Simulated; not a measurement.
# Cd2Si2Li4S8, r2SCAN: a self-consistent calculation at fixed positions

Program: an electronic-structure code (development build), plane waves with its own PAW datasets. The cell is a known structure type with other elements put in, then strained and with its atoms displaced. It was generated, and needn't be a real material.

## Input

Lengths are in Å, energies in eV and positions fractional. Keys for the starting density, mixing and convergence are left out.

```yaml
crystal:
  lattice:
    - [7.757166, 0.006089, 0.012589]
    - [0.005391, 6.909739, 0.004725]
    - [0.010362, 0.004393, 6.5093]
  atoms:
    - { symbol: Cd, position: [0.026953, 0.844463, 0.342781] }
    - { symbol: Cd, position: [0.478903, 0.142271, 0.898208] }
    - { symbol: Si, position: [0.514772, 0.842088, 0.366908] }
    - { symbol: Si, position: [0.004082, 0.169615, 0.8757] }
    - { symbol: Li, position: [0.745612, 0.670919, 0.880944] }
    - { symbol: Li, position: [0.721591, 0.319151, 0.377462] }
    - { symbol: Li, position: [0.243587, 0.663044, 0.890669] }
    - { symbol: Li, position: [0.250133, 0.324701, 0.36745] }
    - { symbol: S, position: [0.005209, 0.869737, 0.750731] }
    - { symbol: S, position: [0.489359, 0.12046, 0.276635] }
    - { symbol: S, position: [0.749283, 0.677832, 0.267212] }
    - { symbol: S, position: [0.785016, 0.320358, 0.761545] }
    - { symbol: S, position: [0.250572, 0.649521, 0.241599] }
    - { symbol: S, position: [0.216283, 0.328522, 0.752043] }
    - { symbol: S, position: [0.521499, 0.790221, 0.727103] }
    - { symbol: S, position: [0.993263, 0.225455, 0.18447] }
kpoints:
  mp_grid: { grid: [3, 3, 3], shift: [0.0, 0.5, 0.5] }
magnetization:
  spin_polarized: false
scf:
  occupations: { method: fermi_dirac }
  lower_state_search: "off"
hamiltonian:
  pseudopotentials: { kind: paw }
  xc: r2scan
basis:
  ecutwfc: 500
```

## Result

- Free energy: -25897.3652 eV per cell, -1618.5853 eV per atom (its zero depends on the PAW datasets)
- Energy extrapolated to zero smearing: -25897.3652 eV per cell
- Valence electrons: 108
- k-points at the start of the run: 14
- Spin: not polarised

Electrons near each atom are the smooth valence density's integral over a sphere (radii in Å: Cd 1.40, Si 1.40, Li 1.40, S 1.32). The spheres may overlap, only waves up to 11 Å⁻¹ are summed, and the values aren't ionic charges.

| Atom | Electrons |
|---|---|
| Cd 1 | 18.77 |
| Cd 2 | 18.62 |
| Si 3 | 3.49 |
| Si 4 | 4.05 |
| Li 5 | 2.91 |
| Li 6 | 2.70 |
| Li 7 | 2.84 |
| Li 8 | 2.85 |
| S 9 | 5.38 |
| S 10 | 5.59 |
| S 11 | 5.39 |
| S 12 | 5.43 |
| S 13 | 5.39 |
| S 14 | 5.45 |
| S 15 | 5.32 |
| S 16 | 5.50 |

Long-wave Fourier components of the smooth valence density, as its integral over the cell times exp(-iG·r), in electrons:

| h k l | d, Å | Re | Im |
|---|---|---|---|
| 1 0 0 | 7.757 | 1.94 | -4.97 |
| 0 1 0 | 6.910 | 19.3 | 0.38 |
| 0 0 1 | 6.509 | 5.63 | -3.99 |
| 1 1 0 | 5.164 | -3.11 | 17.1 |
| 1 -1 0 | 5.156 | -2.17 | -21.0 |
| 1 0 1 | 4.994 | -17.5 | -18.9 |
| 1 0 -1 | 4.978 | -14.1 | 16.9 |
| 0 1 1 | 4.741 | 19.7 | -18.1 |
| 0 1 -1 | 4.735 | -15.0 | -16.4 |
| 1 1 1 | 4.052 | -7.14 | -10.6 |
| 1 -1 1 | 4.044 | -14.2 | -6.77 |
| 1 -1 -1 | 4.039 | -3.94 | 5.21 |
| 1 1 -1 | 4.039 | -17.2 | 12.3 |
| 2 0 0 | 3.879 | 24.6 | -2.89 |

This state isn't known to be the ground state.
